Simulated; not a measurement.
# Ni4P4Pr2, PBE: a self-consistent calculation at fixed positions

Program: an electronic-structure code (development build), plane waves with its own PAW datasets. The cell is a crystal's, with a point defect. It was generated, and needn't be a real material.

## Input

Lengths are in Å, energies in eV and positions fractional. Keys for the starting density, mixing and convergence are left out.

```yaml
crystal:
  lattice:
    - [-2.003217, 2.013232, 4.728017]
    - [3.934907, -0.02054, -0.021226]
    - [1.962137, 5.901894, -4.687751]
  atoms:
    - { symbol: Ni, position: [0.135782, 0.281819, 0.62355] }
    - { symbol: Ni, position: [0.600374, 0.249404, 0.112565] }
    - { symbol: P, position: [0.389992, 0.816966, 0.874322] }
    - { symbol: Ni, position: [0.860238, 0.757782, 0.364305] }
    - { symbol: P, position: [0.045003, 0.417696, 0.291954] }
    - { symbol: Ni, position: [0.572325, 0.34851, 0.829912] }
    - { symbol: P, position: [0.426912, 0.637849, 0.176396] }
    - { symbol: P, position: [0.948939, 0.619791, 0.691633] }
    - { symbol: Pr, position: [0.987818, 0.985844, 0.984096] }
    - { symbol: Pr, position: [0.518264, 0.005605, 0.499793] }
kpoints:
  mp_grid: { grid: [4, 5, 3], shift: [0.0, 0.0, 0.5] }
magnetization:
  spin_polarized: false
scf:
  occupations: { method: fermi_dirac }
  lower_state_search: "off"
hamiltonian:
  pseudopotentials: { kind: paw }
  xc: pbe
basis:
  ecutwfc: 420
```

## Result

- Free energy: -40256.8608 eV per cell, -4025.6861 eV per atom (its zero depends on the PAW datasets)
- Energy extrapolated to zero smearing: -40256.4582 eV per cell
- Valence electrons: 118
- k-points at the start of the run: 31
- Spin: not polarised

Electrons near each atom are the smooth valence density's integral over a sphere (radii in Å: Ni 1.38, P 1.39, Pr 1.40). The spheres may overlap, only waves up to 11 Å⁻¹ are summed, and the values aren't ionic charges.

| Atom | Electrons |
|---|---|
| Ni 1 | 17.97 |
| Ni 2 | 18.31 |
| P 3 | 5.38 |
| Ni 4 | 17.99 |
| P 5 | 4.92 |
| Ni 6 | 18.51 |
| P 7 | 5.07 |
| P 8 | 4.98 |
| Pr 9 | 10.59 |
| Pr 10 | 10.50 |

Long-wave Fourier components of the smooth valence density, as its integral over the cell times exp(-iG·r), in electrons:

| h k l | d, Å | Re | Im |
|---|---|---|---|
| 0 0 1 | 7.270 | -0.05 | 3.16 |
| 1 0 0 | 4.942 | -5.70 | 15.0 |
| 1 0 -1 | 4.707 | -33.9 | 11.3 |
| 1 0 1 | 3.661 | -3.23 | 5.33 |
| 1 -1 -1 | 3.644 | -1.23 | -21.6 |
| 0 0 2 | 3.635 | 1.23 | -0.77 |
| 0 1 0 | 3.616 | -1.14 | -21.6 |
| 1 -1 0 | 3.486 | 9.99 | -20.0 |
| 0 1 1 | 3.446 | 18.0 | -20.2 |
| 1 0 -2 | 3.387 | 19.2 | -2.88 |
| 1 -1 -2 | 3.069 | -20.9 | -5.32 |
| 0 1 -1 | 3.063 | -20.1 | -6.01 |
| 1 -1 1 | 2.805 | -13.6 | -11.6 |
| 0 1 2 | 2.776 | -13.2 | 0.43 |

This state isn't known to be the ground state.
